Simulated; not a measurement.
# Zn6Tl2N8, r2SCAN: a self-consistent calculation at fixed positions

Program: an electronic-structure code (development build), plane waves with its own PAW datasets. The cell is a known structure type with other elements put in, at an estimated volume. It was generated, and needn't be a real material.

## Input

Lengths are in Å, energies in eV and positions fractional. Keys for the starting density, mixing and convergence are left out.

```yaml
crystal:
  lattice:
    - [6.878178, 0.0, 0.0]
    - [0.0, 5.958147, 0.0]
    - [0.0, 0.0, 5.578477]
  atoms:
    - { symbol: Zn, position: [0.2512, 0.8455, 0.6592] }
    - { symbol: Zn, position: [0.2488, 0.1545, 0.1592] }
    - { symbol: Zn, position: [0.7488, 0.8455, 0.6592] }
    - { symbol: Zn, position: [0.7512, 0.1545, 0.1592] }
    - { symbol: Zn, position: [0.0, 0.3205, 0.6775] }
    - { symbol: Zn, position: [0.5, 0.6795, 0.1775] }
    - { symbol: Tl, position: [0.0, 0.674, 0.16] }
    - { symbol: Tl, position: [0.5, 0.326, 0.66] }
    - { symbol: "N", position: [0.752, 0.842, 0.025] }
    - { symbol: "N", position: [0.748, 0.158, 0.525] }
    - { symbol: "N", position: [0.248, 0.842, 0.025] }
    - { symbol: "N", position: [0.252, 0.158, 0.525] }
    - { symbol: "N", position: [0.0, 0.295, 0.104] }
    - { symbol: "N", position: [0.5, 0.705, 0.604] }
    - { symbol: "N", position: [0.0, 0.68, 0.59] }
    - { symbol: "N", position: [0.5, 0.32, 0.09] }
kpoints:
  mp_grid: { grid: [3, 3, 3], shift: [0.5, 0.0, 0.0] }
magnetization:
  spin_polarized: false
scf:
  occupations: { method: fermi_dirac, width: 0.0166 }
  lower_state_search: "off"
hamiltonian:
  pseudopotentials: { kind: paw }
  xc: r2scan
basis:
  ecutwfc: 500
```

## Result

- Free energy: -45937.1405 eV per cell, -2871.0713 eV per atom (its zero depends on the PAW datasets)
- Energy extrapolated to zero smearing: -45937.1330 eV per cell
- Valence electrons: 138
- k-points at the start of the run: 8
- Spin: not polarised

Electrons near each atom are the smooth valence density's integral over a sphere (radii in Å: Zn 1.40, Tl 1.40, N 1.02). The spheres may overlap, only waves up to 11 Å⁻¹ are summed, and the values aren't ionic charges.

| Atom | Electrons |
|---|---|
| Zn 1 | 11.85 |
| Zn 2 | 11.85 |
| Zn 3 | 11.85 |
| Zn 4 | 11.85 |
| Zn 5 | 11.14 |
| Zn 6 | 11.14 |
| Tl 7 | 11.46 |
| Tl 8 | 11.46 |
| N 9 | 4.74 |
| N 10 | 4.74 |
| N 11 | 4.74 |
| N 12 | 4.74 |
| N 13 | 4.69 |
| N 14 | 4.69 |
| N 15 | 4.63 |
| N 16 | 4.63 |

Long-wave Fourier components of the smooth valence density, as its integral over the cell times exp(-iG·r), in electrons:

| h k l | d, Å | Re | Im |
|---|---|---|---|
| 0 1 0 | 5.958 | 8.71 | 0.00 |
| 1 1 0 | 4.503 | 0.00 | -1.73 |
| 1 -1 0 | 4.503 | 0.00 | 1.73 |
| 1 0 1 | 4.333 | 1.16 | 1.14 |
| 1 0 -1 | 4.333 | 1.16 | -1.14 |
| 0 1 1 | 4.072 | -4.45 | 0.05 |
| 0 1 -1 | 4.072 | 4.45 | 0.05 |
| 1 1 1 | 3.504 | 0.76 | -1.35 |
| 1 1 -1 | 3.504 | 0.76 | 1.35 |
| 1 -1 1 | 3.504 | 0.76 | -1.35 |
| 1 -1 -1 | 3.504 | 0.76 | 1.35 |
| 2 0 0 | 3.439 | -2.26 | 0.00 |
| 0 2 0 | 2.979 | -46.1 | 0.00 |
| 2 1 0 | 2.978 | -44.5 | 0.00 |

This state isn't known to be the ground state.
